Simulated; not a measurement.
# Tm2Ga4, PBE: a self-consistent calculation at fixed positions

Program: an electronic-structure code (development build), plane waves with its own PAW datasets. The cell matches entry 1522399 of the Crystallography Open Database, at 0.996 times its volume per atom.

## Input

Lengths are in Å, energies in eV and positions fractional. Keys for the starting density, mixing and convergence are left out.

```yaml
crystal:
  lattice:
    - [-2.09715276, 3.43483662, 4.02803126]
    - [2.09715276, -3.43483662, 4.02803126]
    - [2.09715276, 3.43483662, -4.02803126]
  atoms:
    - { symbol: Tm, position: [0.8116, 0.5616, 0.25] }
    - { symbol: Tm, position: [0.1884, 0.4384, 0.75] }
    - { symbol: Ga, position: [0.2117, 0.1608, 0.0509] }
    - { symbol: Ga, position: [0.6099, 0.1608, 0.4491] }
    - { symbol: Ga, position: [0.7883, 0.8392, 0.9491] }
    - { symbol: Ga, position: [0.3901, 0.8392, 0.5509] }
kpoints:
  mp_grid: { grid: [4, 5, 5], shift: [0.0, 0.0, 0.5] }
magnetization:
  spin_polarized: true
scf:
  occupations: { method: fermi_dirac }
hamiltonian:
  pseudopotentials: { kind: paw }
  xc: pbe
basis:
  ecutwfc: 420
```

## Result

- Free energy: -40958.6185 eV per cell, -6826.4364 eV per atom (its zero depends on the PAW datasets)
- Energy extrapolated to zero smearing: -40958.3845 eV per cell
- Valence electrons: 98
- k-points at the start of the run: 51
- Spin: collinear
- Total spin moment of the cell: about 2.7 μB

Electrons near each atom are the smooth valence density's integral over a sphere (radii in Å: Tm 1.40, Ga 1.40). The spheres may overlap, only waves up to 11 Å⁻¹ are summed, and the values aren't ionic charges. The spin moments are the program's own, from other spheres that don't overlap.

| Atom | Electrons | Spin moment, μB |
|---|---|---|
| Tm 1 | 20.92 | 1.37 |
| Tm 2 | 20.92 | 1.37 |
| Ga 3 | 12.23 | 0.00 |
| Ga 4 | 12.23 | 0.00 |
| Ga 5 | 12.23 | 0.00 |
| Ga 6 | 12.23 | 0.00 |

Long-wave Fourier components of the smooth valence density, as its integral over the cell times exp(-iG·r), in electrons:

| h k l | d, Å | Re | Im |
|---|---|---|---|
| 0 1 -1 | 5.227 | -2.91 | 0.00 |
| 1 0 0 | 5.227 | 2.91 | 0.00 |
| 1 1 -1 | 4.028 | 7.78 | 0.00 |
| 0 1 0 | 3.720 | -11.0 | 0.00 |
| 1 0 -1 | 3.720 | -11.0 | 0.00 |
| 1 -1 1 | 3.435 | -2.51 | 0.00 |
| 0 2 -1 | 2.676 | 30.1 | 0.00 |
| 1 1 0 | 2.676 | -30.1 | 0.00 |
| 1 1 -2 | 2.676 | 30.1 | 0.00 |
| 2 0 -1 | 2.676 | -30.1 | 0.00 |
| 0 2 -2 | 2.614 | -32.4 | 0.00 |
| 2 0 0 | 2.614 | -32.4 | 0.00 |
| 0 1 -2 | 2.524 | 40.0 | 0.00 |
| 1 0 1 | 2.524 | 40.0 | 0.00 |

This state isn't known to be the ground state. An open f shell has many self-consistent states, and a run often ends in a higher one.
